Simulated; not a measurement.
# C4N8Hg4, PBE: a self-consistent calculation at fixed positions

Program: an electronic-structure code (development build), plane waves with its own PAW datasets. The cell is disordered. It was generated, and needn't be a real material.

## Input

Lengths are in Å, energies in eV and positions fractional. Keys for the starting density, mixing and convergence are left out.

```yaml
crystal:
  lattice:
    - [5.995014, 0.493384, -0.631268]
    - [-1.308993, 6.021603, 1.214182]
    - [0.726305, -0.248288, 7.027174]
  atoms:
    - { symbol: C, position: [0.699787, 0.442887, 0.533305] }
    - { symbol: C, position: [0.836016, 0.510585, 0.853331] }
    - { symbol: C, position: [0.849235, 0.166371, 0.252897] }
    - { symbol: C, position: [0.153982, 0.113508, 0.965281] }
    - { symbol: "N", position: [0.577459, 0.722686, 0.31928] }
    - { symbol: "N", position: [0.50503, 0.266782, 0.297562] }
    - { symbol: "N", position: [0.973248, 0.255994, 0.702571] }
    - { symbol: "N", position: [0.520329, 0.043278, 0.567692] }
    - { symbol: "N", position: [0.294207, 0.733317, 0.646574] }
    - { symbol: "N", position: [0.787127, 0.522394, 0.172829] }
    - { symbol: "N", position: [0.000235, 0.843075, 0.197621] }
    - { symbol: "N", position: [0.348099, 0.283923, 0.685351] }
    - { symbol: Hg, position: [0.403315, 0.517666, 0.976971] }
    - { symbol: Hg, position: [0.895808, 0.863598, 0.568556] }
    - { symbol: Hg, position: [0.160891, 0.483939, 0.375097] }
    - { symbol: Hg, position: [0.656969, 0.003514, 0.937937] }
kpoints:
  mp_grid: { grid: [3, 3, 3], shift: [0.5, 0.5, 0.0] }
magnetization:
  spin_polarized: false
scf:
  occupations: { method: fermi_dirac }
  lower_state_search: "off"
hamiltonian:
  pseudopotentials: { kind: paw }
  xc: pbe
basis:
  ecutwfc: 420
```

## Result

- Free energy: -59273.6326 eV per cell, -3704.6020 eV per atom (its zero depends on the PAW datasets)
- Energy extrapolated to zero smearing: -59273.4522 eV per cell
- Valence electrons: 136
- k-points at the start of the run: 14
- Spin: not polarised

Electrons near each atom are the smooth valence density's integral over a sphere (radii in Å: C 1.06, N 1.02, Hg 1.40). The spheres may overlap, only waves up to 11 Å⁻¹ are summed, and the values aren't ionic charges.

| Atom | Electrons |
|---|---|
| C 1 | 2.90 |
| C 2 | 2.94 |
| C 3 | 2.93 |
| C 4 | 2.90 |
| N 5 | 4.14 |
| N 6 | 4.17 |
| N 7 | 4.21 |
| N 8 | 4.14 |
| N 9 | 4.17 |
| N 10 | 4.18 |
| N 11 | 4.17 |
| N 12 | 4.17 |
| Hg 13 | 18.34 |
| Hg 14 | 18.32 |
| Hg 15 | 18.31 |
| Hg 16 | 18.33 |

Long-wave Fourier components of the smooth valence density, as the integral over the cell of the density times exp(-iG·r), in electrons:

| h k l | d, Å | Re | Im |
|---|---|---|---|
| 0 0 1 | 7.001 | -2.39 | 2.23 |
| 0 1 0 | 6.152 | -8.59 | 5.72 |
| 1 0 0 | 5.981 | -3.02 | 6.36 |
| 0 1 1 | 4.974 | 0.18 | 11.5 |
| 1 -1 0 | 4.649 | 11.5 | 26.2 |
| 1 0 1 | 4.583 | -32.8 | -0.22 |
| 1 0 -1 | 4.512 | -20.1 | 9.06 |
| 0 1 -1 | 4.334 | 0.20 | -24.6 |
| 1 -1 -1 | 4.048 | 1.26 | 7.22 |
| 1 1 0 | 4.000 | -2.30 | 38.9 |
| 1 -1 1 | 3.719 | -0.30 | 14.2 |
| 1 1 1 | 3.634 | 10.0 | -4.35 |
| 0 0 2 | 3.501 | 19.4 | 8.40 |
| 1 1 -1 | 3.332 | 9.68 | -7.08 |

This state isn't known to be the ground state.
